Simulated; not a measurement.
# O6La2AuTe, a composed functional: a self-consistent calculation at fixed positions

Program: an electronic-structure code (development build), plane waves with its own PAW datasets. The cell is disordered. It was generated, and needn't be a real material.

## Input

Lengths are in Å, energies in eV and positions fractional. Keys for the starting density, mixing and convergence are left out.

```yaml
crystal:
  lattice:
    - [3.989295, -1.044373, 1.457618]
    - [-0.257501, 6.561655, -0.194506]
    - [-0.762523, 0.564646, 5.367681]
  atoms:
    - { symbol: O, position: [0.55221, 0.041454, 0.319279] }
    - { symbol: O, position: [0.380408, 0.640562, 0.113477] }
    - { symbol: O, position: [0.845608, 0.973793, 0.544931] }
    - { symbol: O, position: [0.560463, 0.01211, 0.009512] }
    - { symbol: O, position: [0.496733, 0.473405, 0.41464] }
    - { symbol: O, position: [0.935983, 0.515289, 0.323828] }
    - { symbol: La, position: [0.166103, 0.236373, 0.134187] }
    - { symbol: La, position: [0.223292, 0.784804, 0.720935] }
    - { symbol: Au, position: [0.800224, 0.785029, 0.238991] }
    - { symbol: Te, position: [0.728115, 0.35858, 0.696315] }
kpoints:
  mp_grid: { grid: [5, 3, 4], shift: [0.0, 0.5, 0.0] }
magnetization:
  spin_polarized: false
scf:
  occupations: { method: fermi_dirac }
  lower_state_search: "off"
hamiltonian:
  pseudopotentials: { kind: paw }
  xc: { exchange: { slater: 0.65, pbe: 0.35 }, correlation: lda }
basis:
  ecutwfc: 420
```

## Result

- Free energy: -35582.8504 eV per cell, -3558.2850 eV per atom (its zero depends on the PAW datasets)
- Energy extrapolated to zero smearing: -35582.7595 eV per cell
- Valence electrons: 93
- k-points at the start of the run: 31
- Spin: not polarised

Electrons near each atom are the smooth valence density's integral over a sphere (radii in Å: O 0.95, La 1.40, Au 1.40, Te 1.40). The spheres may overlap, only waves up to 11 Å⁻¹ are summed, and the values aren't ionic charges.

| Atom | Electrons |
|---|---|
| O 1 | 5.51 |
| O 2 | 5.54 |
| O 3 | 5.56 |
| O 4 | 5.49 |
| O 5 | 5.57 |
| O 6 | 5.57 |
| La 7 | 8.26 |
| La 8 | 8.17 |
| Au 9 | 18.17 |
| Te 10 | 14.26 |

Long-wave Fourier components of the smooth valence density, as its integral over the cell times exp(-iG·r), in electrons:

| h k l | d, Å | Re | Im |
|---|---|---|---|
| 0 1 0 | 6.239 | -0.55 | 8.44 |
| 0 0 1 | 5.315 | -4.64 | -16.8 |
| 0 1 1 | 4.352 | 18.4 | -1.78 |
| 1 0 0 | 4.102 | -3.84 | 20.0 |
| 1 -1 0 | 4.037 | 0.27 | -1.96 |
| 0 1 -1 | 3.796 | -8.50 | 5.15 |
| 1 0 1 | 3.633 | 0.62 | -11.5 |
| 1 -1 1 | 3.410 | 8.32 | -13.1 |
| 0 2 0 | 3.119 | -0.59 | 10.5 |
| 1 -1 -1 | 3.049 | -9.84 | 24.5 |
| 1 1 0 | 3.031 | -2.33 | 6.15 |
| 1 0 -1 | 2.963 | -6.55 | -8.92 |
| 1 -2 0 | 2.953 | 5.12 | -1.22 |
| 1 1 1 | 2.925 | 0.16 | 22.8 |

This state isn't known to be the ground state.
